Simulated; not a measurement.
# Ba4Sb4Tl2, a composed functional: a self-consistent calculation at fixed positions

Program: an electronic-structure code (development build), plane waves with its own PAW datasets. The cell is a known structure type with other elements put in, then strained and with its atoms displaced. It was generated, and needn't be a real material.

## Input

Lengths are in Å, energies in eV and positions fractional. Keys for the starting density, mixing and convergence are left out.

```yaml
crystal:
  lattice:
    - [0.019694, 0.144462, 7.142263]
    - [7.447741, -3.634564, 3.515351]
    - [7.287843, 3.361435, -3.475007]
  atoms:
    - { symbol: Ba, position: [0.323998, 0.063917, 0.651431] }
    - { symbol: Ba, position: [0.689875, 0.953565, 0.311484] }
    - { symbol: Ba, position: [0.221415, 0.655853, 0.061849] }
    - { symbol: Ba, position: [0.817525, 0.336986, 0.949866] }
    - { symbol: Sb, position: [0.269664, 0.821339, 0.392613] }
    - { symbol: Sb, position: [0.697834, 0.161082, 0.612916] }
    - { symbol: Sb, position: [0.208173, 0.389256, 0.818233] }
    - { symbol: Sb, position: [0.791777, 0.579355, 0.201365] }
    - { symbol: Tl, position: [0.230965, 0.493268, 0.495376] }
    - { symbol: Tl, position: [0.777084, 0.494028, 0.519182] }
kpoints:
  mp_grid: { grid: [4, 3, 3], shift: [0.0, 0.0, 0.0] }
magnetization:
  spin_polarized: false
scf:
  occupations: { method: gaussian, width: 0.1141 }
  lower_state_search: "off"
hamiltonian:
  pseudopotentials: { kind: paw }
  xc: { exchange: { pbe: 0.32, rpw86: 0.68 }, correlation: pbe }
basis:
  ecutwfc: 420
```

## Result

- Free energy: -73030.7622 eV per cell, -7303.0762 eV per atom (its zero depends on the PAW datasets)
- Energy extrapolated to zero smearing: -73030.7471 eV per cell
- Valence electrons: 126
- k-points at the start of the run: 19
- Spin: not polarised

Electrons near each atom are the smooth valence density's integral over a sphere (radii in Å: Ba 1.40, Sb 1.40, Tl 1.40). The spheres may overlap, only waves up to 11 Å⁻¹ are summed, and the values aren't ionic charges.

| Atom | Electrons |
|---|---|
| Ba 1 | 7.38 |
| Ba 2 | 7.36 |
| Ba 3 | 7.35 |
| Ba 4 | 7.35 |
| Sb 5 | 13.17 |
| Sb 6 | 13.18 |
| Sb 7 | 13.32 |
| Sb 8 | 13.31 |
| Tl 9 | 11.56 |
| Tl 10 | 11.57 |

Long-wave Fourier components of the smooth valence density, as its integral over the cell times exp(-iG·r), in electrons:

| h k l | d, Å | Re | Im |
|---|---|---|---|
| 0 1 1 | 7.364 | 28.3 | 0.20 |
| 0 1 0 | 6.518 | -25.2 | -3.34 |
| 1 1 0 | 6.440 | -4.42 | 1.13 |
| 1 0 -1 | 6.406 | -1.78 | 1.83 |
| 0 0 1 | 6.325 | -26.0 | -0.57 |
| 1 0 0 | 5.154 | 2.34 | -0.86 |
| 1 1 -1 | 4.943 | 6.57 | 1.32 |
| 1 -1 -1 | 4.268 | 24.6 | 2.68 |
| 1 1 1 | 4.178 | -18.3 | -5.10 |
| 1 2 0 | 4.165 | 25.0 | 11.3 |
| 0 2 1 | 4.118 | -18.5 | -0.88 |
| 1 2 1 | 4.057 | -5.67 | -0.16 |
| 1 0 -2 | 4.046 | -21.5 | -8.59 |
| 1 -1 -2 | 4.032 | -1.47 | -1.96 |

This state isn't known to be the ground state.
